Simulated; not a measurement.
# YFe, a composed functional: a self-consistent calculation at fixed positions

Program: an electronic-structure code (development build), plane waves with its own PAW datasets. The cell is a known structure type with other elements put in, at an estimated volume. It was generated, and needn't be a real material.

## Input

Lengths are in Å, energies in eV and positions fractional. Keys for the starting density, mixing and convergence are left out.

```yaml
crystal:
  lattice:
    - [0.0, 2.613314, 2.613314]
    - [2.613314, 0.0, 2.613314]
    - [2.613314, 2.613314, 0.0]
  atoms:
    - { symbol: "Y", position: [0.5, 0.5, 0.5] }
    - { symbol: Fe, position: [0.0, 0.0, 0.0] }
kpoints:
  mp_grid: { grid: [6, 6, 6], shift: [0.0, 0.0, 0.0] }
magnetization:
  spin_polarized: false
scf:
  occupations: { method: tetrahedron }
  lower_state_search: "off"
hamiltonian:
  pseudopotentials: { kind: paw }
  xc:
    exchange: { pbe: { weight: 1.0, kappa: 1.071, mu: 0.1002 } }
    correlation: pbe
basis:
  ecutwfc: 420
```

## Result

- Free energy: -8206.7311 eV per cell, -4103.3655 eV per atom (its zero depends on the PAW datasets)
- Valence electrons: 27
- k-points at the start of the run: 16
- Spin: not polarised

Electrons near each atom are the smooth valence density's integral over a sphere (radii in Å: Y 1.40, Fe 1.40). The spheres may overlap, only waves up to 11 Å⁻¹ are summed, and the values aren't ionic charges.

| Atom | Electrons |
|---|---|
| Y 1 | 9.29 |
| Fe 2 | 15.84 |

Long-wave Fourier components of the smooth valence density, as its integral over the cell times exp(-iG·r), in electrons:

| h k l | d, Å | Re | Im |
|---|---|---|---|
| 0 0 1 | 3.018 | 6.19 | 0.00 |
| 0 1 0 | 3.018 | 6.19 | 0.00 |
| 1 0 0 | 3.018 | 6.19 | 0.00 |
| 1 1 1 | 3.018 | 6.19 | 0.00 |
| 0 1 1 | 2.613 | 14.9 | 0.00 |
| 1 0 1 | 2.613 | 14.9 | 0.00 |
| 1 1 0 | 2.613 | 14.9 | 0.00 |
| 0 1 -1 | 1.848 | 10.1 | 0.00 |
| 1 0 -1 | 1.848 | 10.1 | 0.00 |
| 1 1 2 | 1.848 | 10.1 | 0.00 |
| 1 2 1 | 1.848 | 10.1 | 0.00 |
| 1 -1 0 | 1.848 | 10.1 | 0.00 |
| 2 1 1 | 1.848 | 10.1 | 0.00 |
| 1 1 -1 | 1.576 | 4.91 | 0.00 |

This state isn't known to be the ground state.
